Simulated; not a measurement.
# Mo2Pd4B6, PBEsol with spin-orbit coupling: a self-consistent calculation at fixed positions

Program: an electronic-structure code (development build), plane waves with its own PAW datasets. The cell is a known structure type with other elements put in, then strained and with its atoms displaced. It was generated, and needn't be a real material.

## Input

Lengths are in Å, energies in eV and positions fractional. Keys for the starting density, mixing and convergence are left out.

```yaml
crystal:
  lattice:
    - [3.040567, -0.032945, -0.021318]
    - [-0.086525, 8.00479, -0.045847]
    - [-0.033543, -0.027467, 4.900638]
  atoms:
    - { symbol: Mo, position: [0.033821, 0.609665, 0.00681] }
    - { symbol: Mo, position: [0.003574, 0.396051, 0.492136] }
    - { symbol: Pd, position: [0.499679, 0.045469, 0.977002] }
    - { symbol: Pd, position: [0.510087, 0.966402, 0.507966] }
    - { symbol: Pd, position: [0.948635, 0.289085, 0.995306] }
    - { symbol: Pd, position: [0.994504, 0.721188, 0.518338] }
    - { symbol: B, position: [0.500657, 0.222969, 0.688034] }
    - { symbol: B, position: [0.500046, 0.777526, 0.181505] }
    - { symbol: B, position: [0.495974, 0.422433, 0.169044] }
    - { symbol: B, position: [0.48812, 0.569502, 0.681118] }
    - { symbol: B, position: [0.982262, 0.119835, 0.36908] }
    - { symbol: B, position: [0.022842, 0.870864, 0.858619] }
kpoints:
  mp_grid: { grid: [6, 3, 4], shift: [0.5, 0.0, 0.5] }
magnetization:
  noncollinear: true
  spin_orbit: true
scf:
  occupations: { method: fermi_dirac }
hamiltonian:
  pseudopotentials: { kind: paw_fr }
  xc: pbesol
basis:
  ecutwfc: 420
```

## Result

- Free energy: -38343.2205 eV per cell, -3195.2684 eV per atom (its zero depends on the PAW datasets)
- Energy extrapolated to zero smearing: -38343.1301 eV per cell
- Valence electrons: 118
- k-points at the start of the run: 36
- Spin: spinor wavefunctions, with every site's spin moment under 0.01 μB

Electrons near each atom are the smooth valence density's integral over a sphere (radii in Å: Mo 1.40, Pd 1.40, B 1.15). The spheres may overlap, only waves up to 11 Å⁻¹ are summed, and the values aren't ionic charges.

| Atom | Electrons |
|---|---|
| Mo 1 | 13.44 |
| Mo 2 | 13.36 |
| Pd 3 | 18.15 |
| Pd 4 | 18.18 |
| Pd 5 | 18.36 |
| Pd 6 | 18.24 |
| B 7 | 3.18 |
| B 8 | 2.99 |
| B 9 | 3.36 |
| B 10 | 3.24 |
| B 11 | 2.92 |
| B 12 | 3.06 |

Long-wave Fourier components of the smooth valence density, as its integral over the cell times exp(-iG·r), in electrons:

| h k l | d, Å | Re | Im |
|---|---|---|---|
| 0 1 0 | 8.003 | 5.32 | -0.63 |
| 0 0 1 | 4.900 | 0.09 | 4.30 |
| 0 1 -1 | 4.201 | -0.38 | -22.2 |
| 0 1 1 | 4.158 | -2.18 | -16.3 |
| 0 2 0 | 4.002 | 2.32 | -0.21 |
| 0 2 -1 | 3.117 | -3.03 | -14.1 |
| 0 2 1 | 3.082 | 0.81 | -13.5 |
| 1 0 0 | 3.040 | 12.0 | 2.80 |
| 1 -1 0 | 2.862 | -37.9 | -0.58 |
| 1 1 0 | 2.821 | -29.4 | 2.92 |
| 0 3 0 | 2.668 | 30.6 | -3.43 |
| 1 0 -1 | 2.599 | -0.69 | 1.92 |
| 1 0 1 | 2.567 | -0.66 | -0.29 |
| 1 -1 -1 | 2.482 | -7.60 | 6.79 |

This state isn't known to be the ground state.
